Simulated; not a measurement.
# CdKF6Cs2, a composed functional: a self-consistent calculation at fixed positions

Program: an electronic-structure code (development build), plane waves with its own PAW datasets. The cell is a known structure type with other elements put in, at an estimated volume. It was generated, and needn't be a real material.

## Input

Lengths are in Å, energies in eV and positions fractional. Keys for the starting density, mixing and convergence are left out.

```yaml
crystal:
  lattice:
    - [0.0, 4.740115, 4.740115]
    - [4.740115, 0.0, 4.740115]
    - [4.740115, 4.740115, 0.0]
  atoms:
    - { symbol: Cd, position: [0.0, 0.0, 0.0] }
    - { symbol: K, position: [0.5, 0.5, 0.5] }
    - { symbol: F, position: [0.765, 0.235, 0.235] }
    - { symbol: F, position: [0.235, 0.765, 0.235] }
    - { symbol: F, position: [0.235, 0.765, 0.765] }
    - { symbol: F, position: [0.765, 0.235, 0.765] }
    - { symbol: F, position: [0.235, 0.235, 0.765] }
    - { symbol: F, position: [0.765, 0.765, 0.235] }
    - { symbol: Cs, position: [0.25, 0.25, 0.25] }
    - { symbol: Cs, position: [0.75, 0.75, 0.75] }
kpoints:
  mp_grid: { grid: [4, 4, 4], shift: [0.0, 0.0, 0.0] }
magnetization:
  spin_polarized: false
scf:
  occupations: { method: fermi_dirac }
  lower_state_search: "off"
hamiltonian:
  pseudopotentials: { kind: paw }
  xc: { exchange: r2scan, correlation: pbesol }
basis:
  ecutwfc: 500
```

## Result

- Free energy: -26090.4328 eV per cell, -2609.0433 eV per atom (its zero depends on the PAW datasets)
- Energy extrapolated to zero smearing: -26090.3218 eV per cell
- Valence electrons: 89
- k-points at the start of the run: 8
- Spin: not polarised

Electrons near each atom are the smooth valence density's integral over a sphere (radii in Å: Cd 1.40, K 1.40, F 0.96, Cs 1.40). The spheres may overlap, only waves up to 11 Å⁻¹ are summed, and the values aren't ionic charges.

| Atom | Electrons |
|---|---|
| Cd 1 | 18.55 |
| K 2 | 7.91 |
| F 3 | 6.67 |
| F 4 | 6.67 |
| F 5 | 6.67 |
| F 6 | 6.67 |
| F 7 | 6.67 |
| F 8 | 6.67 |
| Cs 9 | 6.68 |
| Cs 10 | 6.68 |

Long-wave Fourier components of the smooth valence density, as its integral over the cell times exp(-iG·r), in electrons:

| h k l | d, Å | Re | Im |
|---|---|---|---|
| 0 0 1 | 5.473 | 13.7 | 0.00 |
| 0 1 0 | 5.473 | 13.7 | 0.00 |
| 1 0 0 | 5.473 | 13.7 | 0.00 |
| 1 1 1 | 5.473 | 13.7 | 0.00 |
| 0 1 1 | 4.740 | 25.5 | 0.00 |
| 1 0 1 | 4.740 | 25.5 | 0.00 |
| 1 1 0 | 4.740 | 25.5 | 0.00 |
| 0 1 -1 | 3.352 | 15.8 | 0.00 |
| 1 0 -1 | 3.352 | 15.8 | 0.00 |
| 1 1 2 | 3.352 | 15.8 | 0.00 |
| 1 -1 0 | 3.352 | 15.8 | 0.00 |
| 1 2 1 | 3.352 | 15.8 | 0.00 |
| 2 1 1 | 3.352 | 15.8 | 0.00 |
| 0 1 2 | 2.858 | 7.13 | 0.00 |

This state isn't known to be the ground state.
